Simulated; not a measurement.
# La2O2F2, r2SCAN: a self-consistent calculation at fixed positions

Program: an electronic-structure code (development build), plane waves with its own PAW datasets. The cell is disordered. It was generated, and needn't be a real material.

## Input

Lengths are in Å, energies in eV and positions fractional. Keys for the starting density, mixing and convergence are left out.

```yaml
crystal:
  lattice:
    - [4.676449, -0.451549, -0.159034]
    - [-0.371031, 4.882761, 0.863162]
    - [-0.20316, 0.065255, 4.525363]
  atoms:
    - { symbol: La, position: [0.389005, 0.858246, 0.43836] }
    - { symbol: La, position: [0.950283, 0.345153, 0.113087] }
    - { symbol: O, position: [0.457525, 0.466682, 0.891564] }
    - { symbol: O, position: [0.31423, 0.121803, 0.86558] }
    - { symbol: F, position: [0.882238, 0.78395, 0.721879] }
    - { symbol: F, position: [0.476961, 0.390819, 0.335267] }
kpoints:
  mp_grid: { grid: [4, 4, 4], shift: [0.5, 0.0, 0.0] }
magnetization:
  spin_polarized: false
scf:
  occupations: { method: gaussian, width: 0.0755 }
  lower_state_search: "off"
hamiltonian:
  pseudopotentials: { kind: paw }
  xc: r2scan
basis:
  ecutwfc: 500
```

## Result

- Free energy: -15288.3054 eV per cell, -2548.0509 eV per atom (its zero depends on the PAW datasets)
- Energy extrapolated to zero smearing: -15288.2993 eV per cell
- Valence electrons: 48
- k-points at the start of the run: 32
- Spin: not polarised

Electrons near each atom are the smooth valence density's integral over a sphere (radii in Å: La 1.40, O 0.95, F 0.96). The spheres may overlap, only waves up to 11 Å⁻¹ are summed, and the values aren't ionic charges.

| Atom | Electrons |
|---|---|
| La 1 | 8.14 |
| La 2 | 8.15 |
| O 3 | 5.55 |
| O 4 | 5.50 |
| F 5 | 6.70 |
| F 6 | 6.77 |

Long-wave Fourier components of the smooth valence density, as its integral over the cell times exp(-iG·r), in electrons:

| h k l | d, Å | Re | Im |
|---|---|---|---|
| 0 1 0 | 4.816 | -4.54 | -2.85 |
| 1 0 0 | 4.623 | -7.71 | -5.28 |
| 0 0 1 | 4.442 | 2.32 | 1.42 |
| 1 -1 0 | 3.645 | 7.45 | -6.74 |
| 0 1 1 | 3.605 | -11.5 | -3.63 |
| 1 0 -1 | 3.283 | 4.81 | -3.53 |
| 1 0 1 | 3.129 | 3.04 | 2.81 |
| 1 -1 -1 | 3.095 | -3.09 | -7.56 |
| 1 1 0 | 3.093 | -0.23 | 1.11 |
| 0 1 -1 | 3.006 | 3.20 | -12.3 |
| 1 1 1 | 2.644 | -5.81 | -7.16 |
| 1 -1 1 | 2.604 | 6.70 | 7.28 |
| 1 1 -1 | 2.444 | 2.09 | 3.38 |
| 0 2 0 | 2.408 | -1.13 | 9.25 |

This state isn't known to be the ground state.
